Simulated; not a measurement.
# MgGeSnAu, a composed functional: a self-consistent calculation at fixed positions

Program: an electronic-structure code (development build), plane waves with its own PAW datasets. The cell is a known structure type with other elements put in, then strained and with its atoms displaced. It was generated, and needn't be a real material.

## Input

Lengths are in Å, energies in eV and positions fractional. Keys for the starting density, mixing and convergence are left out.

```yaml
crystal:
  lattice:
    - [-0.016078, 3.353099, 3.339946]
    - [3.399884, -0.065703, 3.389571]
    - [3.389159, 3.392, -0.054978]
  atoms:
    - { symbol: Mg, position: [0.467173, 0.507438, 0.516154] }
    - { symbol: Ge, position: [0.782491, 0.720465, 0.736093] }
    - { symbol: Sn, position: [0.034154, 0.962519, 0.012121] }
    - { symbol: Au, position: [0.229096, 0.270481, 0.274585] }
kpoints:
  mp_grid: { grid: [5, 5, 5], shift: [0.5, 0.5, 0.0] }
magnetization:
  spin_polarized: false
scf:
  occupations: { method: fermi_dirac, width: 0.0196 }
  lower_state_search: "off"
hamiltonian:
  pseudopotentials: { kind: paw }
  xc: { exchange: r2scan, correlation: pbe }
basis:
  ecutwfc: 500
```

## Result

- Free energy: -25428.1188 eV per cell, -6357.0297 eV per atom (its zero depends on the PAW datasets)
- Energy extrapolated to zero smearing: -25428.1177 eV per cell
- Valence electrons: 57
- k-points at the start of the run: 63
- Spin: not polarised

Electrons near each atom are the smooth valence density's integral over a sphere (radii in Å: Mg 1.40, Ge 1.40, Sn 1.40, Au 1.40). The spheres may overlap, only waves up to 11 Å⁻¹ are summed, and the values aren't ionic charges.

| Atom | Electrons |
|---|---|
| Mg 1 | 8.93 |
| Ge 2 | 12.90 |
| Sn 3 | 12.21 |
| Au 4 | 17.91 |

Long-wave Fourier components of the smooth valence density, as its integral over the cell times exp(-iG·r), in electrons:

| h k l | d, Å | Re | Im |
|---|---|---|---|
| 0 1 0 | 3.974 | -2.09 | -0.58 |
| 0 0 1 | 3.958 | -1.09 | -3.01 |
| 1 0 0 | 3.898 | 6.05 | -6.98 |
| 1 1 1 | 3.873 | 4.89 | 1.98 |
| 1 0 1 | 3.404 | -7.29 | -0.26 |
| 0 1 1 | 3.402 | -6.25 | 1.14 |
| 1 1 0 | 3.391 | -7.01 | 1.55 |
| 0 1 -1 | 2.440 | 30.6 | 3.44 |
| 1 -1 0 | 2.416 | 28.8 | -2.03 |
| 1 0 -1 | 2.404 | 29.4 | 1.23 |
| 1 2 1 | 2.400 | 29.7 | 0.77 |
| 1 1 2 | 2.397 | 29.8 | -2.61 |
| 2 1 1 | 2.366 | 29.4 | -1.36 |
| 1 -1 1 | 2.074 | 1.93 | -3.94 |

This state isn't known to be the ground state.
